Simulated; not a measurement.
# Ta3B4, a composed functional: a self-consistent calculation at fixed positions

Program: an electronic-structure code (development build), plane waves with its own PAW datasets. The cell matches entry 1511517 of the Crystallography Open Database, at 0.976 times its volume per atom.

## Input

Lengths are in Å, energies in eV and positions fractional. Keys for the starting density, mixing and convergence are left out.

```yaml
crystal:
  lattice:
    - [-1.63174539, 6.94359739, 1.55238999]
    - [1.63174539, -6.94359739, 1.55238999]
    - [1.63174539, 6.94359739, -1.55238999]
  atoms:
    - { symbol: Ta, position: [0.5, 0.5, 0.0] }
    - { symbol: B, position: [0.375, 0.0, 0.375] }
    - { symbol: B, position: [0.625, 0.0, 0.625] }
    - { symbol: Ta, position: [0.18, 0.0, 0.18] }
    - { symbol: Ta, position: [0.82, 0.0, 0.82] }
    - { symbol: B, position: [0.944, 0.5, 0.444] }
    - { symbol: B, position: [0.056, 0.5, 0.556] }
kpoints:
  mp_grid: { grid: [6, 8, 6], shift: [0.5, 0.5, 0.5] }
magnetization:
  spin_polarized: false
scf:
  occupations: { method: fermi_dirac }
  lower_state_search: "off"
hamiltonian:
  pseudopotentials: { kind: paw }
  xc:
    exchange: { pbe: { weight: 1.0, kappa: 0.697, mu: 0.1839 } }
    correlation: pbe
basis:
  ecutwfc: 420
```

## Result

- Free energy: -30258.5107 eV per cell, -4322.6444 eV per atom (its zero depends on the PAW datasets)
- Energy extrapolated to zero smearing: -30258.4795 eV per cell
- Valence electrons: 51
- k-points at the start of the run: 144
- Spin: not polarised

Electrons near each atom are the smooth valence density's integral over a sphere (radii in Å: Ta 1.40, B 1.15). The spheres may overlap, only waves up to 11 Å⁻¹ are summed, and the values aren't ionic charges.

| Atom | Electrons |
|---|---|
| Ta 1 | 11.85 |
| B 2 | 3.33 |
| B 3 | 3.33 |
| Ta 4 | 11.56 |
| Ta 5 | 11.56 |
| B 6 | 3.73 |
| B 7 | 3.73 |

Long-wave Fourier components of the smooth valence density, as its integral over the cell times exp(-iG·r), in electrons:

| h k l | d, Å | Re | Im |
|---|---|---|---|
| 1 -1 1 | 6.944 | 0.82 | 0.00 |
| 2 -2 2 | 3.472 | 1.93 | 0.00 |
| 0 0 1 | 3.177 | 8.01 | 0.00 |
| 1 -1 0 | 3.177 | 8.01 | 0.00 |
| 0 1 -1 | 3.030 | -0.29 | 0.00 |
| 1 0 0 | 3.030 | -0.29 | 0.00 |
| 1 -1 2 | 2.667 | -4.83 | 0.00 |
| 2 -2 1 | 2.667 | -4.83 | 0.00 |
| 1 -2 2 | 2.579 | -13.1 | 0.00 |
| 2 -1 1 | 2.579 | -13.1 | 0.00 |
| 3 -3 3 | 2.314 | 11.6 | 0.00 |
| 0 1 0 | 2.249 | 4.12 | 0.00 |
| 1 0 -1 | 2.249 | 4.12 | 0.00 |
| 0 1 -2 | 2.140 | -9.99 | 0.00 |

This state isn't known to be the ground state.
